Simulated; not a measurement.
# Cs4Sb2Hf4, PBE0: a self-consistent calculation at fixed positions

Program: an electronic-structure code (development build), plane waves with its own PAW datasets. The cell is a known structure type with other elements put in, at an estimated volume. It was generated, and needn't be a real material.

## Input

Lengths are in Å, energies in eV and positions fractional. Keys for the starting density, mixing and convergence are left out.

```yaml
crystal:
  lattice:
    - [0.0, 0.0, 6.482628]
    - [7.390259, -3.903597, 3.241314]
    - [7.390259, 3.903597, -3.241314]
  atoms:
    - { symbol: Cs, position: [0.3364, 0.0147, 0.6875] }
    - { symbol: Cs, position: [0.6636, 0.9853, 0.3125] }
    - { symbol: Cs, position: [0.1636, 0.6875, 0.0147] }
    - { symbol: Cs, position: [0.8364, 0.3125, 0.9853] }
    - { symbol: Sb, position: [0.25, 0.5, 0.5] }
    - { symbol: Sb, position: [0.75, 0.5, 0.5] }
    - { symbol: Hf, position: [0.348, 0.7393, 0.4353] }
    - { symbol: Hf, position: [0.652, 0.2607, 0.5647] }
    - { symbol: Hf, position: [0.152, 0.4353, 0.7393] }
    - { symbol: Hf, position: [0.848, 0.5647, 0.2607] }
kpoints:
  mp_grid: { grid: [2, 2, 2], shift: [0, 0, 0] }
magnetization:
  spin_polarized: false
scf:
  occupations: { method: fermi_dirac, width: 0.0278 }
hamiltonian:
  pseudopotentials: { kind: paw }
  xc: pbe0
basis:
  ecutwfc: 420
```

## Result

The hybrid ran on the mesh above. Its free energy and density were then corrected to a 4×3×3 mesh, by adding the change that a PBE run showed between the two meshes.

- Free energy: -98530.2486 eV per cell, -9853.0249 eV per atom (its zero depends on the PAW datasets)
- Valence electrons: 170
- k-points at the start of the run: 5
- Spin: not polarised

Electrons near each atom are the smooth valence density's integral over a sphere (radii in Å: Cs 1.40, Sb 1.40, Hf 1.40). The spheres may overlap, only waves up to 11 Å⁻¹ are summed, and the values aren't ionic charges.

| Atom | Electrons |
|---|---|
| Cs 1 | 6.70 |
| Cs 2 | 6.70 |
| Cs 3 | 6.70 |
| Cs 4 | 6.70 |
| Sb 5 | 14.26 |
| Sb 6 | 14.26 |
| Hf 7 | 24.25 |
| Hf 8 | 24.25 |
| Hf 9 | 24.25 |
| Hf 10 | 24.25 |

Long-wave Fourier components of the smooth valence density, as its integral over the cell times exp(-iG·r), in electrons:

| h k l | d, Å | Re | Im |
|---|---|---|---|
| 0 1 1 | 7.390 | 62.4 | 0.00 |
| 0 1 0 | 6.903 | -64.9 | 0.00 |
| 0 0 1 | 6.903 | -64.9 | 0.00 |
| 0 1 2 | 4.167 | -28.1 | 0.00 |
| 0 2 1 | 4.167 | -28.1 | 0.00 |
| 1 0 -2 | 4.134 | -43.7 | 0.00 |
| 1 1 1 | 4.134 | -43.7 | 0.00 |
| 1 2 0 | 4.134 | 43.7 | 0.00 |
| 1 -1 -1 | 4.134 | 43.7 | 0.00 |
| 0 1 -1 | 3.904 | -13.0 | 0.00 |
| 0 2 2 | 3.695 | -38.1 | 0.00 |
| 0 2 0 | 3.452 | 10.6 | 0.00 |
| 0 0 2 | 3.452 | 10.6 | 0.00 |
| 1 2 -1 | 3.262 | -45.7 | 0.00 |

This state isn't known to be the ground state.
